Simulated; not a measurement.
# Se4Co3, a composed functional: a self-consistent calculation at fixed positions

Program: an electronic-structure code (development build), plane waves with its own PAW datasets. The cell matches entry 9012804 of the Crystallography Open Database, at 0.979 times its volume per atom.

## Input

Lengths are in Å, energies in eV and positions fractional. Keys for the starting density, mixing and convergence are left out.

```yaml
crystal:
  lattice:
    - [0.0, 3.547938, 0.0]
    - [5.923275, -1.773969, 0.0]
    - [2.983894, 0.0, -5.311799]
  atoms:
    - { symbol: Se, position: [0.6181, 0.2362, 0.041] }
    - { symbol: Se, position: [0.3819, 0.7638, 0.959] }
    - { symbol: Se, position: [0.1346, 0.2692, 0.54] }
    - { symbol: Se, position: [0.8654, 0.7308, 0.46] }
    - { symbol: Co, position: [0.5, 0.0, 0.5] }
    - { symbol: Co, position: [0.7567, 0.5134, 0.222] }
    - { symbol: Co, position: [0.2433, 0.4866, 0.778] }
kpoints:
  mp_grid: { grid: [5, 4, 4], shift: [0.0, 0.5, 0.0] }
magnetization:
  spin_polarized: false
scf:
  occupations: { method: fermi_dirac, width: 0.0125 }
  lower_state_search: "off"
hamiltonian:
  pseudopotentials: { kind: paw }
  xc: { exchange: r2scan, correlation: pbe }
basis:
  ecutwfc: 500
```

## Result

- Free energy: -37305.3797 eV per cell, -5329.3400 eV per atom (its zero depends on the PAW datasets)
- Energy extrapolated to zero smearing: -37305.3789 eV per cell
- Valence electrons: 115
- k-points at the start of the run: 40
- Spin: not polarised

Electrons near each atom are the smooth valence density's integral over a sphere (radii in Å: Se 1.40, Co 1.39). The spheres may overlap, only waves up to 11 Å⁻¹ are summed, and the values aren't ionic charges.

| Atom | Electrons |
|---|---|
| Se 1 | 15.23 |
| Se 2 | 15.23 |
| Se 3 | 15.25 |
| Se 4 | 15.25 |
| Co 5 | 16.84 |
| Co 6 | 17.00 |
| Co 7 | 17.00 |

Long-wave Fourier components of the smooth valence density, as its integral over the cell times exp(-iG·r), in electrons:

| h k l | d, Å | Re | Im |
|---|---|---|---|
| 0 0 1 | 5.312 | -9.88 | 0.00 |
| 0 1 1 | 5.183 | -12.6 | 0.00 |
| 0 1 0 | 5.164 | -16.0 | 0.00 |
| 1 0 0 | 3.356 | -13.8 | 0.00 |
| 1 -1 0 | 3.356 | -13.8 | 0.00 |
| 1 0 1 | 3.066 | 16.1 | 0.00 |
| 1 -1 -1 | 3.066 | 16.1 | 0.00 |
| 0 1 2 | 3.045 | 15.3 | 0.00 |
| 0 1 -1 | 3.034 | -14.7 | 0.00 |
| 0 2 1 | 2.962 | -14.8 | 0.00 |
| 0 0 2 | 2.656 | 24.5 | 0.00 |
| 1 0 -1 | 2.653 | -45.4 | 0.00 |
| 1 -1 1 | 2.653 | -45.4 | 0.00 |
| 1 1 1 | 2.620 | 22.6 | 0.00 |

This state isn't known to be the ground state.
